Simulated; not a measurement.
# Cd8Sb8Hf2Cl8, r2SCAN: a self-consistent calculation at fixed positions

Program: an electronic-structure code (development build), plane waves with its own PAW datasets. The cell is a stack of two films. It was generated, and needn't be a real material.

## Input

Lengths are in Å, energies in eV and positions fractional. Keys for the starting density, mixing and convergence are left out.

```yaml
crystal:
  lattice:
    - [7.336722, 0.036925, 0.045908]
    - [0.04063, 8.253925, -0.053536]
    - [0.084278, -0.089321, 13.509449]
  atoms:
    - { symbol: Cd, position: [0.215721, 0.326888, 0.57458] }
    - { symbol: Cd, position: [0.985034, 0.822054, 0.323509] }
    - { symbol: Cd, position: [0.485665, 0.588219, 0.268151] }
    - { symbol: Cd, position: [0.720881, 0.086264, 0.024357] }
    - { symbol: Cd, position: [0.974068, 0.590206, 0.03027] }
    - { symbol: Cd, position: [0.214963, 0.074139, 0.273315] }
    - { symbol: Cd, position: [0.725118, 0.318357, 0.329797] }
    - { symbol: Cd, position: [0.484272, 0.840762, 0.56732] }
    - { symbol: Sb, position: [0.169918, 0.555932, 0.383437] }
    - { symbol: Sb, position: [0.02984, 0.055932, 0.522201] }
    - { symbol: Sb, position: [0.527137, 0.341164, 0.079476] }
    - { symbol: Sb, position: [0.669094, 0.843938, 0.220629] }
    - { symbol: Sb, position: [0.029068, 0.346801, 0.21669] }
    - { symbol: Sb, position: [0.170838, 0.84766, 0.082225] }
    - { symbol: Sb, position: [0.672731, 0.553802, 0.517232] }
    - { symbol: Sb, position: [0.531603, 0.057216, 0.377288] }
    - { symbol: Hf, position: [0.56689, 0.003806, 0.787022] }
    - { symbol: Hf, position: [0.077651, 0.326243, 0.791664] }
    - { symbol: Cl, position: [0.745024, 0.271437, 0.703988] }
    - { symbol: Cl, position: [0.396743, 0.275044, 0.861074] }
    - { symbol: Cl, position: [0.891682, 0.056616, 0.865744] }
    - { symbol: Cl, position: [0.243781, 0.059716, 0.71138] }
    - { symbol: Cl, position: [0.714261, 0.799096, 0.701916] }
    - { symbol: Cl, position: [0.424338, 0.794237, 0.877656] }
    - { symbol: Cl, position: [0.933407, 0.516459, 0.88514] }
    - { symbol: Cl, position: [0.18562, 0.522111, 0.689311] }
kpoints:
  mp_grid: { grid: [3, 2, 2], shift: [0.5, 0.0, 0.5] }
magnetization:
  spin_polarized: false
scf:
  occupations: { method: fermi_dirac, width: 0.0107 }
  lower_state_search: "off"
hamiltonian:
  pseudopotentials: { kind: paw }
  xc: r2scan
basis:
  ecutwfc: 500
```

## Result

- Free energy: -158277.9929 eV per cell, -6087.6151 eV per atom (its zero depends on the PAW datasets)
- Energy extrapolated to zero smearing: -158277.9881 eV per cell
- Valence electrons: 388
- k-points at the start of the run: 6
- Spin: not polarised

Electrons near each atom are the smooth valence density's integral over a sphere (radii in Å: Cd 1.40, Sb 1.40, Hf 1.40, Cl 1.28). The spheres may overlap, only waves up to 11 Å⁻¹ are summed, and the values aren't ionic charges.

| Atom | Electrons |
|---|---|
| Cd 1 | 18.85 |
| Cd 2 | 18.76 |
| Cd 3 | 18.75 |
| Cd 4 | 18.70 |
| Cd 5 | 18.99 |
| Cd 6 | 18.74 |
| Cd 7 | 18.76 |
| Cd 8 | 18.67 |
| Sb 9 | 13.04 |
| Sb 10 | 12.94 |
| Sb 11 | 12.97 |
| Sb 12 | 13.11 |
| Sb 13 | 13.05 |
| Sb 14 | 12.96 |
| Sb 15 | 12.94 |
| Sb 16 | 13.09 |
| Hf 17 | 23.93 |
| Hf 18 | 24.03 |
| Cl 19 | 6.21 |
| Cl 20 | 6.26 |
| Cl 21 | 6.29 |
| Cl 22 | 6.29 |
| Cl 23 | 6.36 |
| Cl 24 | 6.25 |
| Cl 25 | 6.62 |
| Cl 26 | 6.43 |

Long-wave Fourier components of the smooth valence density, as its integral over the cell times exp(-iG·r), in electrons:

| h k l | d, Å | Re | Im |
|---|---|---|---|
| 0 0 1 | 13.508 | -15.9 | -28.0 |
| 0 1 0 | 8.253 | 17.2 | -25.0 |
| 1 0 0 | 7.336 | 1.90 | 0.40 |
| 0 1 -1 | 7.084 | -25.3 | -18.5 |
| 0 1 1 | 7.002 | 29.3 | 8.64 |
| 0 0 2 | 6.754 | -43.8 | 18.5 |
| 1 0 1 | 6.481 | 24.2 | 15.9 |
| 1 0 -1 | 6.413 | 6.91 | 27.4 |
| 1 1 0 | 5.511 | -44.0 | -4.47 |
| 1 -1 0 | 5.456 | -26.3 | 32.9 |
| 0 1 -2 | 5.261 | -24.2 | 11.4 |
| 0 1 2 | 5.193 | -2.95 | 24.9 |
| 1 1 1 | 5.104 | 9.63 | -21.7 |
| 1 1 -1 | 5.101 | -6.65 | 97.0 |

This state isn't known to be the ground state.
